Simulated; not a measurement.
# La4As4, PBE: a self-consistent calculation at fixed positions

Program: an electronic-structure code (development build), plane waves with its own PAW datasets. The cell is a known structure type with other elements put in, at an estimated volume. It was generated, and needn't be a real material.

## Input

Lengths are in Å, energies in eV and positions fractional. Keys for the starting density, mixing and convergence are left out.

```yaml
crystal:
  lattice:
    - [6.983622, 0.0, 0.0]
    - [0.0, 6.29704, 0.0]
    - [0.0, 0.0, 4.114733]
  atoms:
    - { symbol: La, position: [0.25, 0.0, 0.25] }
    - { symbol: La, position: [0.75, 0.0, 0.75] }
    - { symbol: La, position: [0.75, 0.5, 0.75] }
    - { symbol: La, position: [0.25, 0.5, 0.25] }
    - { symbol: As, position: [0.6, 0.25, 0.25] }
    - { symbol: As, position: [0.4, 0.75, 0.75] }
    - { symbol: As, position: [0.1, 0.25, 0.75] }
    - { symbol: As, position: [0.9, 0.75, 0.25] }
kpoints:
  mp_grid: { grid: [3, 3, 5], shift: [0.5, 0.5, 0.5] }
magnetization:
  spin_polarized: false
scf:
  occupations: { method: fermi_dirac }
  lower_state_search: "off"
hamiltonian:
  pseudopotentials: { kind: paw }
  xc: pbe
basis:
  ecutwfc: 420
```

## Result

- Free energy: -44429.7910 eV per cell, -5553.7239 eV per atom (its zero depends on the PAW datasets)
- Energy extrapolated to zero smearing: -44429.7160 eV per cell
- Valence electrons: 104
- k-points at the start of the run: 12
- Spin: not polarised

Electrons near each atom are the smooth valence density's integral over a sphere (radii in Å: La 1.40, As 1.40). The spheres may overlap, only waves up to 11 Å⁻¹ are summed, and the values aren't ionic charges.

| Atom | Electrons |
|---|---|
| La 1 | 8.52 |
| La 2 | 8.52 |
| La 3 | 8.52 |
| La 4 | 8.52 |
| As 5 | 14.47 |
| As 6 | 14.47 |
| As 7 | 14.47 |
| As 8 | 14.47 |

Long-wave Fourier components of the smooth valence density, as its integral over the cell times exp(-iG·r), in electrons:

| h k l | d, Å | Re | Im |
|---|---|---|---|
| 1 0 1 | 3.545 | 5.63 | 0.00 |
| 1 0 -1 | 3.545 | -5.63 | 0.00 |
| 2 0 0 | 3.492 | -6.63 | 0.00 |
| 0 2 0 | 3.148 | -24.4 | 0.00 |
| 1 1 1 | 3.089 | 33.4 | 0.00 |
| 1 1 -1 | 3.089 | -33.4 | 0.00 |
| 1 -1 1 | 3.089 | -33.4 | 0.00 |
| 1 -1 -1 | 3.089 | 33.4 | 0.00 |
| 2 1 0 | 3.054 | -39.1 | 0.00 |
| 2 -1 0 | 3.054 | 39.1 | 0.00 |
| 1 2 1 | 2.354 | -29.3 | 0.00 |
| 1 2 -1 | 2.354 | 29.3 | 0.00 |
| 1 -2 1 | 2.354 | -29.3 | 0.00 |
| 1 -2 -1 | 2.354 | 29.3 | 0.00 |

This state isn't known to be the ground state.
